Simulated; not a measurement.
# BaTiS3, PBE0: a self-consistent calculation at fixed positions

Program: an electronic-structure code (development build), plane waves with its own PAW datasets. The cell is a known structure type with other elements put in, at an estimated volume. It was generated, and needn't be a real material.

## Input

Lengths are in Å, energies in eV and positions fractional. Keys for the starting density, mixing and convergence are left out.

```yaml
crystal:
  lattice:
    - [4.66842556, 0.0, 0.0]
    - [0.0, 4.66842556, 0.0]
    - [0.0, 0.0, 4.66842556]
  atoms:
    - { symbol: Ba, position: [0.0, 0.0, 0.0] }
    - { symbol: Ti, position: [0.5, 0.5, 0.5], spin: 1.0 }
    - { symbol: S, position: [0.5, 0.5, 0.0] }
    - { symbol: S, position: [0.0, 0.5, 0.5] }
    - { symbol: S, position: [0.5, 0.0, 0.5] }
kpoints:
  mp_grid: { grid: [4, 4, 4], shift: [0, 0, 0] }
magnetization:
  spin_polarized: true
scf:
  occupations: { method: fermi_dirac }
hamiltonian:
  pseudopotentials: { kind: paw }
  xc: pbe0
basis:
  ecutwfc: 420
```

## Result

- Free energy: -11169.3248 eV per cell, -2233.8650 eV per atom (its zero depends on the PAW datasets)
- Energy extrapolated to zero smearing: -11169.3224 eV per cell
- Valence electrons: 40
- k-points at the start of the run: 10
- Spin: collinear, with every site's spin moment under 0.01 μB

Electrons near each atom are the smooth valence density's integral over a sphere (radii in Å: Ba 1.40, Ti 1.40, S 1.32). The spheres may overlap, only waves up to 11 Å⁻¹ are summed, and the values aren't ionic charges.

| Atom | Electrons |
|---|---|
| Ba 1 | 7.34 |
| Ti 2 | 11.26 |
| S 3 | 5.53 |
| S 4 | 5.53 |
| S 5 | 5.53 |

Long-wave Fourier components of the smooth valence density, as its integral over the cell times exp(-iG·r), in electrons:

| h k l | d, Å | Re | Im |
|---|---|---|---|
| 0 0 1 | 4.668 | -7.61 | 0.00 |
| 0 1 0 | 4.668 | -7.61 | 0.00 |
| 1 0 0 | 4.668 | -7.61 | 0.00 |
| 0 1 1 | 3.301 | 8.52 | 0.00 |
| 0 1 -1 | 3.301 | 8.52 | 0.00 |
| 1 0 1 | 3.301 | 8.52 | 0.00 |
| 1 0 -1 | 3.301 | 8.52 | 0.00 |
| 1 1 0 | 3.301 | 8.52 | 0.00 |
| 1 -1 0 | 3.301 | 8.52 | 0.00 |
| 1 1 1 | 2.695 | 2.75 | 0.00 |
| 1 1 -1 | 2.695 | 2.75 | 0.00 |
| 1 -1 1 | 2.695 | 2.75 | 0.00 |
| 1 -1 -1 | 2.695 | 2.75 | 0.00 |
| 0 0 2 | 2.334 | 11.9 | 0.00 |

This state isn't known to be the ground state. A hybrid can settle in a wrong state on a partly filled d or f shell, so these values are doubtful.
